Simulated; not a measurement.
# Bi2Fe2O6, a composed functional +U: a self-consistent calculation at fixed positions

Program: an electronic-structure code (development build), plane waves with its own PAW datasets. The cell matches entry 2102914 of the Crystallography Open Database, at 1.019 times its volume per atom.

## Input

Lengths are in Å, energies in eV and positions fractional. Keys for the starting density, mixing and convergence are left out.

```yaml
crystal:
  lattice:
    - [2.81732175, 1.62658591, 4.67621813]
    - [-2.81732175, 1.62658591, 4.67621813]
    - [0.0, -3.25316176, 4.67621813]
  atoms:
    - { symbol: Bi, position: [0.0, 0.0, 0.0] }
    - { symbol: Bi, position: [0.5, 0.5, 0.5] }
    - { symbol: Fe, position: [0.22155, 0.22155, 0.22155] }
    - { symbol: Fe, position: [0.72155, 0.72155, 0.72155] }
    - { symbol: O, position: [0.40199, 0.52229, 0.93589] }
    - { symbol: O, position: [0.93589, 0.40199, 0.52229] }
    - { symbol: O, position: [0.52229, 0.93589, 0.40199] }
    - { symbol: O, position: [0.43589, 0.02229, 0.90199] }
    - { symbol: O, position: [0.02229, 0.90199, 0.43589] }
    - { symbol: O, position: [0.90199, 0.43589, 0.02229] }
kpoints:
  mp_grid: { grid: [4, 4, 4], shift: [0.0, 0.0, 0.0] }
magnetization:
  spin_polarized: false
scf:
  occupations: { method: fermi_dirac }
  lower_state_search: "off"
hamiltonian:
  pseudopotentials: { kind: paw }
  xc: { exchange: { slater: 0.37, b88: 0.63 }, correlation: pbe }
  hubbard:
    projectors: all-electron-ortho-atomic
    sites: [{ species: Fe, l: d, u_eff: 3.26 }]
basis:
  ecutwfc: 420
```

## Result

- Free energy: -36805.9783 eV per cell, -3680.5978 eV per atom (its zero depends on the PAW datasets)
- Energy extrapolated to zero smearing: -36805.8584 eV per cell
- Valence electrons: 98
- k-points at the start of the run: 13
- Spin: not polarised

Electrons near each atom are the smooth valence density's integral over a sphere (radii in Å: Bi 1.40, Fe 1.40, O 0.95). The spheres may overlap, only waves up to 11 Å⁻¹ are summed, and the values aren't ionic charges.

| Atom | Electrons |
|---|---|
| Bi 1 | 12.59 |
| Bi 2 | 12.59 |
| Fe 3 | 16.00 |
| Fe 4 | 16.00 |
| O 5 | 5.57 |
| O 6 | 5.57 |
| O 7 | 5.57 |
| O 8 | 5.57 |
| O 9 | 5.57 |
| O 10 | 5.57 |

Eigenvalues of the Hubbard occupation matrices (for one spin):

- Fe 3 3d: 0.26 0.26 0.88 0.88 0.93
- Fe 4 3d: 0.26 0.26 0.88 0.88 0.93

Long-wave Fourier components of the smooth valence density, as its integral over the cell times exp(-iG·r), in electrons:

| h k l | d, Å | Re | Im |
|---|---|---|---|
| 0 1 1 | 4.006 | -10.4 | -15.7 |
| 1 0 1 | 4.006 | -10.4 | -15.7 |
| 1 1 0 | 4.006 | -10.4 | -15.7 |
| 1 1 2 | 2.848 | 26.8 | 8.34 |
| 1 2 1 | 2.848 | 26.8 | 8.34 |
| 2 1 1 | 2.848 | 26.8 | 8.34 |
| 1 -1 0 | 2.817 | 27.0 | 0.00 |
| 0 1 -1 | 2.817 | 27.0 | 0.00 |
| 1 0 -1 | 2.817 | 27.0 | 0.00 |
| 0 2 1 | 2.413 | 8.16 | -6.69 |
| 1 0 2 | 2.413 | 8.16 | -6.69 |
| 1 2 0 | 2.413 | -8.16 | 6.69 |
| 2 0 1 | 2.413 | -8.16 | 6.69 |
| 2 1 0 | 2.413 | 8.16 | -6.69 |

This state isn't known to be the ground state.
